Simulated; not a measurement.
# RbHgF3, r2SCAN: a self-consistent calculation at fixed positions

Program: an electronic-structure code (development build), plane waves with its own PAW datasets. The cell matches entry 1527534 of the Crystallography Open Database, at 1.028 times its volume per atom.

## Input

Lengths are in Å, energies in eV and positions fractional. Keys for the starting density, mixing and convergence are left out.

```yaml
crystal:
  lattice:
    - [4.511512, 0.0, 0.0]
    - [0.0, 4.511512, 0.0]
    - [0.0, 0.0, 4.511512]
  atoms:
    - { symbol: Rb, position: [0.0, 0.0, 0.0] }
    - { symbol: Hg, position: [0.5, 0.5, 0.5] }
    - { symbol: F, position: [0.0, 0.5, 0.5] }
    - { symbol: F, position: [0.5, 0.0, 0.5] }
    - { symbol: F, position: [0.5, 0.5, 0.0] }
kpoints:
  mp_grid: { grid: [4, 4, 4], shift: [0.0, 0.0, 0.0] }
magnetization:
  spin_polarized: false
scf:
  occupations: { method: fermi_dirac, width: 0.0565 }
  lower_state_search: "off"
hamiltonian:
  pseudopotentials: { kind: paw }
  xc: r2scan
basis:
  ecutwfc: 500
```

## Result

- Free energy: -19537.1962 eV per cell, -3907.4392 eV per atom (its zero depends on the PAW datasets)
- Energy extrapolated to zero smearing: -19537.1962 eV per cell
- Valence electrons: 50
- k-points at the start of the run: 10
- Spin: not polarised

Electrons near each atom are the smooth valence density's integral over a sphere (radii in Å: Rb 1.40, Hg 1.40, F 0.96). The spheres may overlap, only waves up to 11 Å⁻¹ are summed, and the values aren't ionic charges.

| Atom | Electrons |
|---|---|
| Rb 1 | 7.44 |
| Hg 2 | 18.44 |
| F 3 | 6.70 |
| F 4 | 6.70 |
| F 5 | 6.70 |

Long-wave Fourier components of the smooth valence density, as its integral over the cell times exp(-iG·r), in electrons:

| h k l | d, Å | Re | Im |
|---|---|---|---|
| 0 0 1 | 4.511 | -16.1 | 0.00 |
| 0 1 0 | 4.511 | -16.1 | 0.00 |
| 1 0 0 | 4.511 | -16.1 | 0.00 |
| 0 1 1 | 3.190 | 11.9 | 0.00 |
| 0 1 -1 | 3.190 | 11.9 | 0.00 |
| 1 0 1 | 3.190 | 11.9 | 0.00 |
| 1 0 -1 | 3.190 | 11.9 | 0.00 |
| 1 1 0 | 3.190 | 11.9 | 0.00 |
| 1 -1 0 | 3.190 | 11.9 | 0.00 |
| 1 1 1 | 2.605 | 7.55 | 0.00 |
| 1 1 -1 | 2.605 | 7.55 | 0.00 |
| 1 -1 1 | 2.605 | 7.55 | 0.00 |
| 1 -1 -1 | 2.605 | 7.55 | 0.00 |
| 0 0 2 | 2.256 | 25.5 | 0.00 |

This state isn't known to be the ground state.
